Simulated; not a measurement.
# Os2, PBE0: a self-consistent calculation at fixed positions

Program: an electronic-structure code (development build), plane waves with its own PAW datasets. The cell matches entry 8104267 of the Crystallography Open Database, at 1.041 times its volume per atom.

## Input

Lengths are in Å, energies in eV and positions fractional. Keys for the starting density, mixing and convergence are left out.

```yaml
crystal:
  lattice:
    - [2.766479, 0.0, 0.0]
    - [-1.38324, 2.395845, 0.0]
    - [0.0, 0.0, 4.368317]
  atoms:
    - { symbol: Os, position: [0.3333, 0.6667, 0.25] }
    - { symbol: Os, position: [0.6666, 0.3333, 0.75] }
kpoints:
  mp_grid: { grid: [5, 5, 3], shift: [0, 0, 0] }
magnetization:
  spin_polarized: false
scf:
  occupations: { method: fermi_dirac }
hamiltonian:
  pseudopotentials: { kind: paw }
  xc: pbe0
basis:
  ecutwfc: 420
```

## Result

The hybrid ran on the mesh above. Its free energy and density were then corrected to a 7×7×4 mesh, by adding the change that a PBE run showed between the two meshes.

- Free energy: -22766.2441 eV per cell, -11383.1221 eV per atom (its zero depends on the PAW datasets)
- Valence electrons: 32
- k-points at the start of the run: 18
- Spin: not polarised

Electrons near each atom are the smooth valence density's integral over a sphere (radii in Å: Os 1.40). The spheres may overlap, only waves up to 11 Å⁻¹ are summed, and the values aren't ionic charges.

| Atom | Electrons |
|---|---|
| Os 1 | 15.06 |
| Os 2 | 15.06 |

Long-wave Fourier components of the smooth valence density, as its integral over the cell times exp(-iG·r), in electrons:

| h k l | d, Å | Re | Im |
|---|---|---|---|
| 0 1 0 | 2.396 | -6.78 | 0.00 |
| 1 0 0 | 2.396 | -6.77 | 0.00 |
| 1 -1 0 | 2.396 | -6.77 | 0.00 |
| 0 0 2 | 2.184 | -11.7 | 0.00 |
| 0 1 1 | 2.101 | 9.50 | 0.00 |
| 0 1 -1 | 2.101 | -9.50 | 0.00 |
| 1 0 1 | 2.101 | -9.50 | 0.00 |
| 1 0 -1 | 2.101 | 9.50 | 0.00 |
| 1 -1 1 | 2.101 | 9.50 | 0.00 |
| 1 -1 -1 | 2.101 | -9.50 | 0.00 |
| 0 1 2 | 1.614 | 3.14 | 0.00 |
| 0 1 -2 | 1.614 | 3.14 | 0.00 |
| 1 0 2 | 1.614 | 3.14 | 0.00 |
| 1 0 -2 | 1.614 | 3.14 | 0.00 |

This state isn't known to be the ground state.
